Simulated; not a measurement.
# Cl12Lu2Fe2, revPBE: a self-consistent calculation at fixed positions

Program: an electronic-structure code (development build), plane waves with its own PAW datasets. The cell is a known structure type with other elements put in, at an estimated volume. It was generated, and needn't be a real material.

## Input

Lengths are in Å, energies in eV and positions fractional. Keys for the starting density, mixing and convergence are left out.

```yaml
crystal:
  lattice:
    - [3.181396, 5.510336, 0.0]
    - [-3.181396, 5.510336, 0.0]
    - [0.0, 0.0, 11.9457]
  atoms:
    - { symbol: Cl, position: [0.3358, 0.9756, 0.6303] }
    - { symbol: Cl, position: [0.6886, 0.3358, 0.6303] }
    - { symbol: Cl, position: [0.9756, 0.6886, 0.6303] }
    - { symbol: Cl, position: [0.6886, 0.9756, 0.8697] }
    - { symbol: Cl, position: [0.9756, 0.3358, 0.8697] }
    - { symbol: Cl, position: [0.3358, 0.6886, 0.8697] }
    - { symbol: Cl, position: [0.6642, 0.0244, 0.3697] }
    - { symbol: Cl, position: [0.3114, 0.6642, 0.3697] }
    - { symbol: Cl, position: [0.0244, 0.3114, 0.3697] }
    - { symbol: Cl, position: [0.3114, 0.0244, 0.1303] }
    - { symbol: Cl, position: [0.0244, 0.6642, 0.1303] }
    - { symbol: Cl, position: [0.6642, 0.3114, 0.1303] }
    - { symbol: Lu, position: [0.6667, 0.6666, 0.75] }
    - { symbol: Lu, position: [0.3333, 0.3334, 0.25] }
    - { symbol: Fe, position: [0.0, 0.0, 0.75] }
    - { symbol: Fe, position: [0.0, 0.0, 0.25] }
kpoints:
  mp_grid: { grid: [3, 3, 2], shift: [0.0, 0.0, 0.5] }
magnetization:
  spin_polarized: false
scf:
  occupations: { method: fermi_dirac }
  lower_state_search: "off"
hamiltonian:
  pseudopotentials: { kind: paw }
  xc: revpbe
basis:
  ecutwfc: 420
```

## Result

- Free energy: -51455.9372 eV per cell, -3215.9961 eV per atom (its zero depends on the PAW datasets)
- Energy extrapolated to zero smearing: -51455.6773 eV per cell
- Valence electrons: 166
- k-points at the start of the run: 6
- Spin: not polarised

Electrons near each atom are the smooth valence density's integral over a sphere (radii in Å: Cl 1.28, Lu 1.40, Fe 1.40). The spheres may overlap, only waves up to 11 Å⁻¹ are summed, and the values aren't ionic charges.

| Atom | Electrons |
|---|---|
| Cl 1 | 6.22 |
| Cl 2 | 6.22 |
| Cl 3 | 6.22 |
| Cl 4 | 6.22 |
| Cl 5 | 6.22 |
| Cl 6 | 6.22 |
| Cl 7 | 6.22 |
| Cl 8 | 6.22 |
| Cl 9 | 6.22 |
| Cl 10 | 6.22 |
| Cl 11 | 6.22 |
| Cl 12 | 6.22 |
| Lu 13 | 23.10 |
| Lu 14 | 23.10 |
| Fe 15 | 15.08 |
| Fe 16 | 15.08 |

Long-wave Fourier components of the smooth valence density, as its integral over the cell times exp(-iG·r), in electrons:

| h k l | d, Å | Re | Im |
|---|---|---|---|
| 0 0 2 | 5.973 | -77.6 | 0.00 |
| 0 1 0 | 5.510 | 8.68 | 0.00 |
| 1 0 0 | 5.510 | 8.70 | 0.00 |
| 1 1 0 | 5.510 | 8.70 | 0.00 |
| 0 1 1 | 5.004 | -40.1 | 0.00 |
| 0 1 -1 | 5.004 | 40.1 | 0.00 |
| 1 0 1 | 5.004 | -40.1 | 0.00 |
| 1 0 -1 | 5.004 | 40.1 | 0.00 |
| 1 1 1 | 5.004 | 40.1 | 0.00 |
| 1 1 -1 | 5.004 | -40.1 | 0.00 |
| 0 1 2 | 4.050 | -6.00 | 0.00 |
| 0 1 -2 | 4.050 | -6.00 | 0.00 |
| 1 0 2 | 4.050 | -6.02 | 0.00 |
| 1 0 -2 | 4.050 | -6.02 | 0.00 |

This state isn't known to be the ground state.
